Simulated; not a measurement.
# Tl2Na2, a composed functional: a self-consistent calculation at fixed positions

Program: an electronic-structure code (development build), plane waves with its own PAW datasets. The cell matches entry 1522845 of the Crystallography Open Database, at 1.022 times its volume per atom.

## Input

Lengths are in Å, energies in eV and positions fractional. Keys for the starting density, mixing and convergence are left out.

```yaml
crystal:
  lattice:
    - [0.0, 3.758225, 3.758225]
    - [3.758225, 0.0, 3.758225]
    - [3.758225, 3.758225, 0.0]
  atoms:
    - { symbol: Tl, position: [0.5, 0.5, 0.5] }
    - { symbol: Tl, position: [0.75, 0.75, 0.75] }
    - { symbol: Na, position: [0.0, 0.0, 0.0] }
    - { symbol: Na, position: [0.25, 0.25, 0.25] }
kpoints:
  mp_grid: { grid: [4, 4, 4], shift: [0.0, 0.0, 0.0] }
magnetization:
  spin_polarized: false
scf:
  occupations: { method: cold, width: 0.0273 }
  lower_state_search: "off"
hamiltonian:
  pseudopotentials: { kind: paw }
  xc:
    exchange: { pbe: { weight: 1.0, kappa: 0.952, mu: 0.1061 } }
    correlation: lyp
basis:
  ecutwfc: 420
```

## Result

- Free energy: -25415.4168 eV per cell, -6353.8542 eV per atom (its zero depends on the PAW datasets)
- Energy extrapolated to zero smearing: -25415.4168 eV per cell
- Valence electrons: 44
- k-points at the start of the run: 8
- Spin: not polarised

Electrons near each atom are the smooth valence density's integral over a sphere (radii in Å: Tl 1.40, Na 1.40). The spheres may overlap, only waves up to 11 Å⁻¹ are summed, and the values aren't ionic charges.

| Atom | Electrons |
|---|---|
| Tl 1 | 11.31 |
| Tl 2 | 11.31 |
| Na 3 | 8.27 |
| Na 4 | 8.27 |

Long-wave Fourier components of the smooth valence density, as its integral over the cell times exp(-iG·r), in electrons:

| h k l | d, Å | Re | Im |
|---|---|---|---|
| 0 0 1 | 4.340 | -1.92 | 1.92 |
| 0 1 0 | 4.340 | -1.92 | 1.92 |
| 1 0 0 | 4.340 | -1.92 | 1.92 |
| 1 1 1 | 4.340 | -1.92 | -1.92 |
| 0 1 -1 | 2.658 | 24.4 | 0.00 |
| 1 0 -1 | 2.658 | 24.4 | 0.00 |
| 1 1 2 | 2.658 | 24.4 | 0.00 |
| 1 2 1 | 2.658 | 24.4 | 0.00 |
| 1 -1 0 | 2.658 | 24.4 | 0.00 |
| 2 1 1 | 2.658 | 24.4 | 0.00 |
| 0 1 2 | 2.266 | 1.11 | 1.11 |
| 0 2 1 | 2.266 | 1.11 | 1.11 |
| 1 0 2 | 2.266 | 1.11 | 1.11 |
| 1 2 2 | 2.266 | 1.11 | -1.11 |

This state isn't known to be the ground state.
